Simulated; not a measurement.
# K2H8Ru2, r2SCAN: a self-consistent calculation at fixed positions

Program: an electronic-structure code (development build), plane waves with its own PAW datasets. The cell is a known structure type with other elements put in, then strained and with its atoms displaced. It was generated, and needn't be a real material.

## Input

Lengths are in Å, energies in eV and positions fractional. Keys for the starting density, mixing and convergence are left out.

```yaml
crystal:
  lattice:
    - [-0.082927, 5.441456, -0.228732]
    - [5.487066, -0.082927, 0.005712]
    - [2.695424, 2.945341, -6.232446]
  atoms:
    - { symbol: K, position: [0.393323, 0.129469, 0.718457] }
    - { symbol: K, position: [0.620066, 0.874433, 0.25904] }
    - { symbol: H, position: [0.887472, 0.789956, 0.922588] }
    - { symbol: H, position: [0.277792, 0.183806, 0.424096] }
    - { symbol: H, position: [0.677915, 0.295999, 0.921226] }
    - { symbol: H, position: [0.770582, 0.395182, 0.424337] }
    - { symbol: H, position: [0.093382, 0.196267, 0.093175] }
    - { symbol: H, position: [0.706351, 0.821624, 0.576255] }
    - { symbol: H, position: [0.302622, 0.695802, 0.100629] }
    - { symbol: H, position: [0.21962, 0.61777, 0.563101] }
    - { symbol: Ru, position: [0.855639, 0.609198, 0.765743] }
    - { symbol: Ru, position: [0.108272, 0.365835, 0.25365] }
kpoints:
  mp_grid: { grid: [4, 4, 3], shift: [0.5, 0.0, 0.5] }
magnetization:
  spin_polarized: false
scf:
  occupations: { method: fermi_dirac }
  lower_state_search: "off"
hamiltonian:
  pseudopotentials: { kind: paw }
  xc: r2scan
basis:
  ecutwfc: 500
```

## Result

- Free energy: -14988.2717 eV per cell, -1249.0226 eV per atom (its zero depends on the PAW datasets)
- Energy extrapolated to zero smearing: -14988.1917 eV per cell
- Valence electrons: 58
- k-points at the start of the run: 24
- Spin: not polarised

Electrons near each atom are the smooth valence density's integral over a sphere (radii in Å: K 1.40, H 0.66, Ru 1.40). The spheres may overlap, only waves up to 11 Å⁻¹ are summed, and the values aren't ionic charges.

| Atom | Electrons |
|---|---|
| K 1 | 7.85 |
| K 2 | 7.86 |
| H 3 | 0.62 |
| H 4 | 0.60 |
| H 5 | 0.68 |
| H 6 | 0.64 |
| H 7 | 0.63 |
| H 8 | 0.59 |
| H 9 | 0.63 |
| H 10 | 0.61 |
| Ru 11 | 14.83 |
| Ru 12 | 14.86 |

Long-wave Fourier components of the smooth valence density, as its integral over the cell times exp(-iG·r), in electrons:

| h k l | d, Å | Re | Im |
|---|---|---|---|
| 0 0 1 | 6.104 | -1.04 | -0.45 |
| 1 0 1 | 5.122 | -8.39 | -0.61 |
| 0 1 0 | 5.004 | -9.89 | -1.52 |
| 0 1 1 | 5.003 | -10.9 | 0.19 |
| 1 0 0 | 4.807 | 8.31 | 2.51 |
| 1 -1 0 | 3.917 | -0.89 | 0.01 |
| 1 1 1 | 3.800 | 0.21 | -0.08 |
| 1 0 2 | 3.397 | -11.3 | 0.85 |
| 1 -1 1 | 3.393 | 32.3 | -0.17 |
| 1 1 2 | 3.316 | 31.4 | 2.44 |
| 0 1 -1 | 3.269 | 6.30 | 2.50 |
| 0 1 2 | 3.268 | 5.99 | -1.89 |
| 1 -1 -1 | 3.208 | -30.5 | -1.00 |
| 1 1 0 | 3.143 | -29.7 | -3.19 |

This state isn't known to be the ground state.
